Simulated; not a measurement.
# GdPt, PBE0: a self-consistent calculation at fixed positions

Program: an electronic-structure code (development build), plane waves with its own PAW datasets. The cell is a known structure type with other elements put in, at an estimated volume. It was generated, and needn't be a real material.

## Input

Lengths are in Å, energies in eV and positions fractional. Keys for the starting density, mixing and convergence are left out.

```yaml
crystal:
  lattice:
    - [3.497424, 0.0, 0.0]
    - [0.0, 3.497424, 0.0]
    - [0.0, 0.0, 3.497424]
  atoms:
    - { symbol: Gd, position: [0.0, 0.0, 0.0] }
    - { symbol: Pt, position: [0.5, 0.5, 0.5] }
kpoints:
  mp_grid: { grid: [3, 3, 3], shift: [0, 0, 0] }
magnetization:
  spin_polarized: false
scf:
  occupations: { method: methfessel_paxton, width: 0.1539 }
hamiltonian:
  pseudopotentials: { kind: paw }
  xc: pbe0
basis:
  ecutwfc: 420
```

## Result

The hybrid ran on the mesh above. Its free energy and density were then corrected to a 5×5×5 mesh, by adding the change that a PBE run showed between the two meshes.

- Free energy: -21848.4557 eV per cell, -10924.2278 eV per atom (its zero depends on the PAW datasets)
- Valence electrons: 36
- Spin: not polarised

Electrons near each atom are the smooth valence density's integral over a sphere (radii in Å: Gd 1.40, Pt 1.40). The spheres may overlap, only waves up to 11 Å⁻¹ are summed, and the values aren't ionic charges.

| Atom | Electrons |
|---|---|
| Gd 1 | 16.01 |
| Pt 2 | 17.02 |

Long-wave Fourier components of the smooth valence density, as the integral over the cell of the density times exp(-iG·r), in electrons:

| h k l | d, Å | Re | Im |
|---|---|---|---|
| 0 0 1 | 3.497 | -0.48 | 0.00 |
| 0 1 0 | 3.497 | -0.48 | 0.00 |
| 1 0 0 | 3.497 | -0.48 | 0.00 |
| 0 1 1 | 2.473 | 17.6 | 0.00 |
| 0 1 -1 | 2.473 | 17.6 | 0.00 |
| 1 0 1 | 2.473 | 17.6 | 0.00 |
| 1 0 -1 | 2.473 | 17.6 | 0.00 |
| 1 1 0 | 2.473 | 17.6 | 0.00 |
| 1 -1 0 | 2.473 | 17.6 | 0.00 |
| 1 1 1 | 2.019 | 0.41 | 0.00 |
| 1 1 -1 | 2.019 | 0.41 | 0.00 |
| 1 -1 1 | 2.019 | 0.41 | 0.00 |
| 1 -1 -1 | 2.019 | 0.41 | 0.00 |
| 0 0 2 | 1.749 | 10.1 | 0.00 |

A later search on this cell and these settings reached a lower state, so the state above isn't the ground state. Spin polarisation was switched off, and a magnetic state may lie much lower.
